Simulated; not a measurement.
# Se3Mo, PBE with spin-orbit coupling: a self-consistent calculation at fixed positions

Program: an electronic-structure code (development build), plane waves with its own PAW datasets. The cell is a known structure type with other elements put in, at an estimated volume. It was generated, and needn't be a real material.

## Input

Lengths are in Å, energies in eV and positions fractional. Keys for the starting density, mixing and convergence are left out.

```yaml
crystal:
  lattice:
    - [4.841195, 0.0, 0.0]
    - [0.0, 4.841195, 0.0]
    - [0.0, 0.0, 4.841195]
  atoms:
    - { symbol: Se, position: [0.5, 0.0, 0.0] }
    - { symbol: Se, position: [0.0, 0.5, 0.0] }
    - { symbol: Se, position: [0.0, 0.0, 0.5] }
    - { symbol: Mo, position: [0.0, 0.0, 0.0], spin: 2, spin_axis: [0.0, 0.0, 1.0] }
kpoints:
  mp_grid: { grid: [4, 4, 4], shift: [0.0, 0.0, 0.0] }
magnetization:
  noncollinear: true
  spin_orbit: true
scf:
  occupations: { method: fermi_dirac }
hamiltonian:
  pseudopotentials: { kind: paw_fr }
  xc: pbe
basis:
  ecutwfc: 420
```

## Result

- Free energy: -21364.1921 eV per cell, -5341.0480 eV per atom (its zero depends on the PAW datasets)
- Energy extrapolated to zero smearing: -21364.1540 eV per cell
- Valence electrons: 62
- k-points at the start of the run: 18
- Spin: spinor wavefunctions, with every site's spin moment under 0.01 μB

Electrons near each atom are the smooth valence density's integral over a sphere (radii in Å: Se 1.40, Mo 1.40). The spheres may overlap, only waves up to 11 Å⁻¹ are summed, and the values aren't ionic charges.

| Atom | Electrons |
|---|---|
| Se 1 | 15.05 |
| Se 2 | 15.05 |
| Se 3 | 15.05 |
| Mo 4 | 12.91 |

Long-wave Fourier components of the smooth valence density, as its integral over the cell times exp(-iG·r), in electrons:

| h k l | d, Å | Re | Im |
|---|---|---|---|
| 0 0 1 | 4.841 | 24.3 | 0.00 |
| 0 1 0 | 4.841 | 24.3 | 0.00 |
| 1 0 0 | 4.841 | 24.3 | 0.00 |
| 0 1 1 | 3.423 | -3.11 | 0.00 |
| 0 1 -1 | 3.423 | -3.11 | 0.00 |
| 1 0 1 | 3.423 | -3.11 | 0.00 |
| 1 0 -1 | 3.423 | -3.11 | 0.00 |
| 1 1 0 | 3.423 | -3.11 | 0.00 |
| 1 -1 0 | 3.423 | -3.11 | 0.00 |
| 1 1 1 | 2.795 | -24.0 | 0.00 |
| 1 1 -1 | 2.795 | -24.0 | 0.00 |
| 1 -1 1 | 2.795 | -24.0 | 0.00 |
| 1 -1 -1 | 2.795 | -24.0 | 0.00 |
| 0 0 2 | 2.421 | 33.6 | 0.00 |

This state isn't known to be the ground state.
